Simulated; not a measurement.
# NGeCa3, PBE: a self-consistent calculation at fixed positions

Program: an electronic-structure code (development build), plane waves with its own PAW datasets. The cell is strained, with displaced atoms. It was generated, and needn't be a real material.

## Input

Lengths are in Å, energies in eV and positions fractional. Keys for the starting density, mixing and convergence are left out.

```yaml
crystal:
  lattice:
    - [4.679858, -0.090568, 0.106979]
    - [-0.090568, 4.912769, 0.015166]
    - [0.106979, 0.015166, 4.851769]
  atoms:
    - { symbol: "N", position: [0.513614, 0.527255, 0.456641] }
    - { symbol: Ge, position: [0.019592, 0.989114, 0.978094] }
    - { symbol: Ca, position: [0.005331, 0.523911, 0.509114] }
    - { symbol: Ca, position: [0.453491, 0.000258, 0.485084] }
    - { symbol: Ca, position: [0.455278, 0.558018, 0.988218] }
kpoints:
  mp_grid: { grid: [4, 4, 4], shift: [0.5, 0.5, 0.0] }
magnetization:
  spin_polarized: false
scf:
  occupations: { method: fermi_dirac }
  lower_state_search: "off"
hamiltonian:
  pseudopotentials: { kind: paw }
  xc: pbe
basis:
  ecutwfc: 420
```

## Result

- Free energy: -10132.6735 eV per cell, -2026.5347 eV per atom (its zero depends on the PAW datasets)
- Energy extrapolated to zero smearing: -10132.6098 eV per cell
- Valence electrons: 49
- k-points at the start of the run: 32
- Spin: not polarised

Electrons near each atom are the smooth valence density's integral over a sphere (radii in Å: N 1.02, Ge 1.40, Ca 1.40). The spheres may overlap, only waves up to 11 Å⁻¹ are summed, and the values aren't ionic charges.

| Atom | Electrons |
|---|---|
| N 1 | 4.76 |
| Ge 2 | 12.80 |
| Ca 3 | 8.61 |
| Ca 4 | 8.56 |
| Ca 5 | 8.58 |

Long-wave Fourier components of the smooth valence density, as its integral over the cell times exp(-iG·r), in electrons:

| h k l | d, Å | Re | Im |
|---|---|---|---|
| 0 1 0 | 4.910 | 0.39 | 5.51 |
| 0 0 1 | 4.848 | -0.13 | 0.69 |
| 1 0 0 | 4.674 | 0.39 | -5.58 |
| 0 1 1 | 3.463 | 8.11 | 2.48 |
| 1 -1 0 | 3.451 | 7.04 | -0.46 |
| 1 0 1 | 3.443 | 8.09 | 1.64 |
| 0 1 -1 | 3.437 | 8.37 | 0.21 |
| 1 1 0 | 3.323 | 8.26 | -2.69 |
| 1 0 -1 | 3.292 | 7.41 | -4.20 |
| 1 -1 1 | 2.850 | 20.5 | 4.19 |
| 1 1 1 | 2.790 | 21.2 | 1.38 |
| 1 -1 -1 | 2.775 | 20.2 | 2.42 |
| 1 1 -1 | 2.695 | 21.3 | -0.58 |
| 0 2 0 | 2.455 | 23.6 | -4.36 |

This state isn't known to be the ground state.
